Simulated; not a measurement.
# PtIn2, r2SCAN: a self-consistent calculation at fixed positions

Program: an electronic-structure code (development build), plane waves with its own PAW datasets. The cell is a known structure type with other elements put in, at an estimated volume. It was generated, and needn't be a real material.

## Input

Lengths are in Å, energies in eV and positions fractional. Keys for the starting density, mixing and convergence are left out.

```yaml
crystal:
  lattice:
    - [1.87754, 3.251994, 0.0]
    - [-1.87754, 3.251994, 0.0]
    - [0.0, 0.0, 5.104734]
  atoms:
    - { symbol: Pt, position: [0.0, 0.0, 0.0] }
    - { symbol: In, position: [0.3333, 0.3334, 0.25] }
    - { symbol: In, position: [0.6667, 0.6666, 0.75] }
kpoints:
  mp_grid: { grid: [6, 6, 4], shift: [0.0, 0.0, 0.0] }
magnetization:
  spin_polarized: false
scf:
  occupations: { method: cold, width: 0.2699 }
  lower_state_search: "off"
hamiltonian:
  pseudopotentials: { kind: paw }
  xc: r2scan
basis:
  ecutwfc: 500
```

## Result

- Free energy: -23760.2492 eV per cell, -7920.0831 eV per atom (its zero depends on the PAW datasets)
- Energy extrapolated to zero smearing: -23760.2491 eV per cell
- Valence electrons: 44
- k-points at the start of the run: 47
- Spin: not polarised

Electrons near each atom are the smooth valence density's integral over a sphere (radii in Å: Pt 1.40, In 1.40). The spheres may overlap, only waves up to 11 Å⁻¹ are summed, and the values aren't ionic charges.

| Atom | Electrons |
|---|---|
| Pt 1 | 17.53 |
| In 2 | 11.73 |
| In 3 | 11.73 |

Long-wave Fourier components of the smooth valence density, as the integral over the cell of the density times exp(-iG·r), in electrons:

| h k l | d, Å | Re | Im |
|---|---|---|---|
| 0 0 1 | 5.105 | 15.0 | 0.00 |
| 0 1 0 | 3.252 | 3.70 | 0.00 |
| 1 0 0 | 3.252 | 3.71 | 0.00 |
| 1 1 0 | 3.252 | 3.71 | 0.00 |
| 0 1 1 | 2.743 | -2.05 | 0.00 |
| 0 1 -1 | 2.743 | 22.0 | 0.00 |
| 1 0 1 | 2.743 | -2.05 | 0.00 |
| 1 0 -1 | 2.743 | 22.0 | 0.00 |
| 1 1 1 | 2.743 | 22.0 | 0.00 |
| 1 1 -1 | 2.743 | -2.05 | 0.00 |
| 0 0 2 | 2.552 | -3.76 | 0.00 |
| 0 1 2 | 2.008 | 11.2 | 0.00 |
| 0 1 -2 | 2.008 | 11.2 | 0.00 |
| 1 0 2 | 2.008 | 11.2 | 0.00 |

This state isn't known to be the ground state.
